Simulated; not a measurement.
# SSe2Ca2Br2, r2SCAN: a self-consistent calculation at fixed positions

Program: an electronic-structure code (development build), plane waves with its own PAW datasets. The cell is a known structure type with other elements put in, at an estimated volume. It was generated, and needn't be a real material.

## Input

Lengths are in Å, energies in eV and positions fractional. Keys for the starting density, mixing and convergence are left out.

```yaml
crystal:
  lattice:
    - [0.0, 4.234366, 0.0]
    - [4.234366, 0.0, 0.0]
    - [2.117183, 2.117183, -9.432529]
  atoms:
    - { symbol: S, position: [0.0, 0.0, 0.0] }
    - { symbol: Se, position: [0.5, 0.0, 0.0] }
    - { symbol: Se, position: [0.0, 0.5, 0.0] }
    - { symbol: Ca, position: [0.4097, 0.4097, 0.1806] }
    - { symbol: Ca, position: [0.5903, 0.5903, 0.8194] }
    - { symbol: Br, position: [0.1707, 0.1707, 0.6586] }
    - { symbol: Br, position: [0.8293, 0.8293, 0.3414] }
kpoints:
  mp_grid: { grid: [4, 4, 2], shift: [0.0, 0.0, 0.5] }
magnetization:
  spin_polarized: false
scf:
  occupations: { method: fermi_dirac }
  lower_state_search: "off"
hamiltonian:
  pseudopotentials: { kind: paw }
  xc: r2scan
basis:
  ecutwfc: 500
```

## Result

- Free energy: -21095.2092 eV per cell, -3013.6013 eV per atom (its zero depends on the PAW datasets)
- Energy extrapolated to zero smearing: -21095.1524 eV per cell
- Valence electrons: 72
- k-points at the start of the run: 10
- Spin: not polarised

Electrons near each atom are the smooth valence density's integral over a sphere (radii in Å: S 1.32, Se 1.40, Ca 1.40, Br 1.40). The spheres may overlap, only waves up to 11 Å⁻¹ are summed, and the values aren't ionic charges.

| Atom | Electrons |
|---|---|
| S 1 | 6.36 |
| Se 2 | 15.90 |
| Se 3 | 15.90 |
| Ca 4 | 8.55 |
| Ca 5 | 8.55 |
| Br 6 | 6.09 |
| Br 7 | 6.09 |

Long-wave Fourier components of the smooth valence density, as its integral over the cell times exp(-iG·r), in electrons:

| h k l | d, Å | Re | Im |
|---|---|---|---|
| 0 0 1 | 9.432 | 36.7 | 0.00 |
| 0 0 2 | 4.716 | 17.8 | 0.00 |
| 0 1 0 | 4.132 | -3.61 | 0.00 |
| 0 1 1 | 4.132 | -3.61 | 0.00 |
| 1 0 0 | 4.132 | -3.61 | 0.00 |
| 1 0 1 | 4.132 | -3.61 | 0.00 |
| 0 1 2 | 3.512 | -2.78 | 0.00 |
| 0 1 -1 | 3.512 | -2.78 | 0.00 |
| 1 0 2 | 3.512 | -2.78 | 0.00 |
| 1 0 -1 | 3.512 | -2.78 | 0.00 |
| 0 0 3 | 3.144 | 20.1 | 0.00 |
| 1 1 1 | 2.994 | -2.36 | 0.00 |
| 1 -1 0 | 2.994 | -2.36 | 0.00 |
| 1 1 0 | 2.854 | -16.9 | 0.00 |

This state isn't known to be the ground state.
